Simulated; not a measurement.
# LaCaPt2O6, B3LYP: a self-consistent calculation at fixed positions

Program: an electronic-structure code (development build), plane waves with its own PAW datasets. The cell is a crystal's, with a point defect. It was generated, and needn't be a real material.

## Input

Lengths are in Å, energies in eV and positions fractional. Keys for the starting density, mixing and convergence are left out.

```yaml
crystal:
  lattice:
    - [3.189161, 0.029479, 0.010456]
    - [1.547809, -5.003629, 0.001964]
    - [-0.024586, -0.004837, -7.442577]
  atoms:
    - { symbol: La, position: [0.294372, 0.502152, 0.746694] }
    - { symbol: Ca, position: [0.726042, 0.468218, 0.249678] }
    - { symbol: Pt, position: [0.025669, 0.921575, 0.998598] }
    - { symbol: Pt, position: [0.978253, 0.988072, 0.490511] }
    - { symbol: O, position: [0.969358, 0.175682, 0.762876] }
    - { symbol: O, position: [0.086888, 0.846183, 0.250967] }
    - { symbol: O, position: [0.522849, 0.730896, 0.925701] }
    - { symbol: O, position: [0.409333, 0.323294, 0.454918] }
    - { symbol: O, position: [0.377863, 0.246831, 0.04272] }
    - { symbol: O, position: [0.634606, 0.762775, 0.558574] }
kpoints:
  mp_grid: { grid: [4, 2, 2], shift: [0, 0, 0] }
magnetization:
  spin_polarized: false
scf:
  occupations: { method: fermi_dirac }
hamiltonian:
  pseudopotentials: { kind: paw }
  xc: b3lyp
total_charge: 1
basis:
  ecutwfc: 420
```

## Result

The hybrid ran on the mesh above. Its free energy and density were then corrected to a 6×4×3 mesh, by adding the change that a BLYP run showed between the two meshes.

- Free energy: -36588.4008 eV per cell, -3658.8401 eV per atom (its zero depends on the PAW datasets)
- Valence electrons: 92
- k-points at the start of the run: 12
- Spin: not polarised

Electrons near each atom are the smooth valence density's integral over a sphere (radii in Å: La 1.40, Ca 1.40, Pt 1.40, O 0.95). The spheres may overlap, only waves up to 11 Å⁻¹ are summed, and the values aren't ionic charges.

| Atom | Electrons |
|---|---|
| La 1 | 8.56 |
| Ca 2 | 8.60 |
| Pt 3 | 17.59 |
| Pt 4 | 17.09 |
| O 5 | 5.68 |
| O 6 | 5.80 |
| O 7 | 6.03 |
| O 8 | 5.65 |
| O 9 | 5.56 |
| O 10 | 5.73 |

Long-wave Fourier components of the smooth valence density, as its integral over the cell times exp(-iG·r), in electrons:

| h k l | d, Å | Re | Im |
|---|---|---|---|
| 0 0 1 | 7.442 | 0.08 | 0.89 |
| 0 1 0 | 5.018 | 15.4 | 6.52 |
| 0 1 1 | 4.163 | 0.76 | 4.03 |
| 0 1 -1 | 4.158 | -0.44 | 4.21 |
| 0 0 2 | 3.721 | 17.9 | 3.14 |
| 1 0 0 | 3.055 | 13.0 | -1.73 |
| 1 1 0 | 3.023 | 23.2 | 3.16 |
| 0 1 2 | 2.991 | 22.8 | 5.91 |
| 0 1 -2 | 2.987 | 23.4 | 5.62 |
| 1 0 -1 | 2.833 | -3.28 | -4.69 |
| 1 0 1 | 2.820 | 2.65 | -7.18 |
| 1 1 -1 | 2.806 | -1.11 | 1.14 |
| 1 1 1 | 2.795 | 2.11 | -4.67 |
| 0 2 0 | 2.509 | 3.05 | 13.6 |

This state isn't known to be the ground state.
